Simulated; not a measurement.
# BaSnHGa, PBE: a self-consistent calculation at fixed positions

Program: an electronic-structure code (development build), plane waves with its own PAW datasets. The cell is a known structure type with other elements put in, then strained and with its atoms displaced. It was generated, and needn't be a real material.

## Input

Lengths are in Å, energies in eV and positions fractional. Keys for the starting density, mixing and convergence are left out.

```yaml
crystal:
  lattice:
    - [4.658054, -0.058962, -0.023585]
    - [-2.38009, 4.088733, 0.023752]
    - [-0.027312, 0.015991, 5.41731]
  atoms:
    - { symbol: Ba, position: [0.998145, 0.020551, 0.016681] }
    - { symbol: Sn, position: [0.30256, 0.652211, 0.427727] }
    - { symbol: H, position: [0.690388, 0.334333, 0.949893] }
    - { symbol: Ga, position: [0.64424, 0.35099, 0.574617] }
kpoints:
  mp_grid: { grid: [5, 5, 4], shift: [0.0, 0.5, 0.0] }
magnetization:
  spin_polarized: false
scf:
  occupations: { method: fermi_dirac }
  lower_state_search: "off"
hamiltonian:
  pseudopotentials: { kind: paw }
  xc: pbe
basis:
  ecutwfc: 420
```

## Result

- Free energy: -15774.3942 eV per cell, -3943.5985 eV per atom (its zero depends on the PAW datasets)
- Energy extrapolated to zero smearing: -15774.3921 eV per cell
- Valence electrons: 38
- k-points at the start of the run: 51
- Spin: not polarised

Electrons near each atom are the smooth valence density's integral over a sphere (radii in Å: Ba 1.40, Sn 1.40, H 0.66, Ga 1.40). The spheres may overlap, only waves up to 11 Å⁻¹ are summed, and the values aren't ionic charges.

| Atom | Electrons |
|---|---|
| Ba 1 | 7.36 |
| Sn 2 | 12.29 |
| H 3 | 0.61 |
| Ga 4 | 11.88 |

Long-wave Fourier components of the smooth valence density, as its integral over the cell times exp(-iG·r), in electrons:

| h k l | d, Å | Re | Im |
|---|---|---|---|
| 0 0 1 | 5.417 | -12.9 | -0.38 |
| 1 -1 0 | 4.084 | -4.14 | -1.72 |
| 0 1 0 | 4.058 | -7.29 | -1.50 |
| 1 0 0 | 3.996 | -4.84 | -0.54 |
| 1 -1 -1 | 3.279 | 2.80 | 1.17 |
| 0 1 1 | 3.257 | 19.7 | -1.56 |
| 1 -1 1 | 3.243 | 17.7 | 2.32 |
| 0 1 -1 | 3.239 | 6.22 | 0.09 |
| 1 0 -1 | 3.225 | 18.4 | 3.33 |
| 1 0 1 | 3.207 | 4.06 | -0.40 |
| 0 0 2 | 2.708 | 12.9 | -1.28 |
| 1 -2 0 | 2.365 | 16.1 | 3.27 |
| 2 -1 0 | 2.328 | 15.4 | 4.88 |
| 1 1 0 | 2.314 | 16.0 | 1.69 |

This state isn't known to be the ground state.
